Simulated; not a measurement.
# Ba2CoO6W, r2SCAN: a self-consistent calculation at fixed positions

Program: an electronic-structure code (development build), plane waves with its own PAW datasets. The cell is disordered. It was generated, and needn't be a real material.

## Input

Lengths are in Å, energies in eV and positions fractional. Keys for the starting density, mixing and convergence are left out.

```yaml
crystal:
  lattice:
    - [5.814861, -0.32056, -0.13735]
    - [-0.656529, 4.773803, 0.014861]
    - [0.279117, -0.845097, 5.187096]
  atoms:
    - { symbol: Ba, position: [0.497303, 0.601429, 0.090324] }
    - { symbol: Ba, position: [0.997995, 0.482058, 0.74214] }
    - { symbol: Co, position: [0.357014, 0.98901, 0.570121] }
    - { symbol: O, position: [0.627031, 0.961579, 0.778498] }
    - { symbol: O, position: [0.114841, 0.25357, 0.134804] }
    - { symbol: O, position: [0.656367, 0.248451, 0.430306] }
    - { symbol: O, position: [0.886068, 0.971089, 0.896581] }
    - { symbol: O, position: [0.826431, 0.232142, 0.123078] }
    - { symbol: O, position: [0.650572, 0.61103, 0.540937] }
    - { symbol: W, position: [0.955694, 0.908396, 0.359262] }
kpoints:
  mp_grid: { grid: [3, 4, 4], shift: [0.5, 0.5, 0.5] }
magnetization:
  spin_polarized: false
scf:
  occupations: { method: fermi_dirac }
  lower_state_search: "off"
hamiltonian:
  pseudopotentials: { kind: paw }
  xc: r2scan
basis:
  ecutwfc: 500
```

## Result

- Free energy: -30850.5768 eV per cell, -3085.0577 eV per atom (its zero depends on the PAW datasets)
- Energy extrapolated to zero smearing: -30850.4398 eV per cell
- Valence electrons: 87
- k-points at the start of the run: 24
- Spin: not polarised

Electrons near each atom are the smooth valence density's integral over a sphere (radii in Å: Ba 1.40, Co 1.39, O 0.95, W 1.40). The spheres may overlap, only waves up to 11 Å⁻¹ are summed, and the values aren't ionic charges.

| Atom | Electrons |
|---|---|
| Ba 1 | 7.48 |
| Ba 2 | 7.55 |
| Co 3 | 16.55 |
| O 4 | 5.58 |
| O 5 | 5.58 |
| O 6 | 5.52 |
| O 7 | 5.57 |
| O 8 | 5.53 |
| O 9 | 5.54 |
| W 10 | 12.13 |

Long-wave Fourier components of the smooth valence density, as its integral over the cell times exp(-iG·r), in electrons:

| h k l | d, Å | Re | Im |
|---|---|---|---|
| 1 0 0 | 5.718 | 2.07 | 8.71 |
| 0 0 1 | 5.192 | -13.0 | 0.91 |
| 0 1 0 | 4.670 | 19.3 | -0.55 |
| 1 -1 0 | 4.002 | -0.13 | -0.17 |
| 1 0 1 | 3.859 | 11.8 | -3.00 |
| 1 0 -1 | 3.829 | 7.32 | 12.7 |
| 0 1 -1 | 3.784 | -5.82 | -9.62 |
| 1 -1 1 | 3.412 | 8.84 | 10.3 |
| 1 1 0 | 3.325 | 0.61 | -8.88 |
| 0 1 1 | 3.227 | -16.7 | -1.33 |
| 1 -1 -1 | 2.973 | 5.36 | 31.4 |
| 1 1 -1 | 2.950 | 2.49 | 21.7 |
| 2 0 0 | 2.859 | 4.91 | 6.65 |
| 1 1 1 | 2.671 | 6.80 | -7.23 |

This state isn't known to be the ground state.
